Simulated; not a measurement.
# S2Cu4Ge6, PBE: a self-consistent calculation at fixed positions

Program: an electronic-structure code (development build), plane waves with its own PAW datasets. The cell is a known structure type with other elements put in, then strained and with its atoms displaced. It was generated, and needn't be a real material.

## Input

Lengths are in Å, energies in eV and positions fractional. Keys for the starting density, mixing and convergence are left out.

```yaml
crystal:
  lattice:
    - [-0.003171, 3.52298, -0.02519]
    - [8.891428, -1.769389, 0.140876]
    - [0.558265, 0.044103, -6.482353]
  atoms:
    - { symbol: S, position: [0.3616, 0.70445, 0.053377] }
    - { symbol: S, position: [0.62751, 0.295123, 0.950219] }
    - { symbol: Cu, position: [0.255136, 0.588329, 0.420406] }
    - { symbol: Cu, position: [0.707451, 0.418076, 0.580376] }
    - { symbol: Ge, position: [0.238707, 0.492852, 0.789485] }
    - { symbol: Ge, position: [0.776288, 0.535001, 0.215767] }
    - { symbol: Cu, position: [0.047103, 0.09262, 0.858019] }
    - { symbol: Cu, position: [0.980371, 0.914747, 0.150366] }
    - { symbol: Ge, position: [0.407572, 0.833252, 0.351841] }
    - { symbol: Ge, position: [0.584415, 0.181863, 0.626934] }
    - { symbol: Ge, position: [0.106439, 0.175571, 0.159349] }
    - { symbol: Ge, position: [0.91822, 0.834023, 0.821196] }
kpoints:
  mp_grid: { grid: [5, 2, 3], shift: [0.5, 0.5, 0.5] }
magnetization:
  spin_polarized: false
scf:
  occupations: { method: fermi_dirac }
  lower_state_search: "off"
hamiltonian:
  pseudopotentials: { kind: paw }
  xc: pbe
basis:
  ecutwfc: 420
```

## Result

- Free energy: -54066.7547 eV per cell, -4505.5629 eV per atom (its zero depends on the PAW datasets)
- Energy extrapolated to zero smearing: -54066.6734 eV per cell
- Valence electrons: 172
- k-points at the start of the run: 15
- Spin: not polarised

Electrons near each atom are the smooth valence density's integral over a sphere (radii in Å: S 1.32, Cu 1.40, Ge 1.40). The spheres may overlap, only waves up to 11 Å⁻¹ are summed, and the values aren't ionic charges.

| Atom | Electrons |
|---|---|
| S 1 | 5.59 |
| S 2 | 5.52 |
| Cu 3 | 19.18 |
| Cu 4 | 19.17 |
| Ge 5 | 12.95 |
| Ge 6 | 13.12 |
| Cu 7 | 19.09 |
| Cu 8 | 19.09 |
| Ge 9 | 13.26 |
| Ge 10 | 13.15 |
| Ge 11 | 13.11 |
| Ge 12 | 12.86 |

Long-wave Fourier components of the smooth valence density, as its integral over the cell times exp(-iG·r), in electrons:

| h k l | d, Å | Re | Im |
|---|---|---|---|
| 0 1 0 | 8.868 | -4.87 | 1.24 |
| 0 0 1 | 6.489 | 1.43 | -1.05 |
| 0 1 1 | 5.425 | 61.2 | -2.38 |
| 0 1 -1 | 5.067 | 7.75 | 0.72 |
| 0 2 0 | 4.434 | 19.8 | -3.16 |
| 0 2 1 | 3.789 | -3.00 | -1.56 |
| 0 2 -1 | 3.545 | -3.27 | -1.76 |
| 1 -1 0 | 3.457 | 15.1 | -5.68 |
| 1 0 0 | 3.453 | 23.3 | -5.18 |
| 0 0 2 | 3.245 | -18.7 | -0.88 |
| 0 1 2 | 3.120 | -35.7 | -5.68 |
| 1 0 1 | 3.084 | 27.9 | -4.77 |
| 1 -1 -1 | 3.051 | 39.8 | -0.54 |
| 1 -1 1 | 3.051 | 45.8 | 4.59 |

This state isn't known to be the ground state.
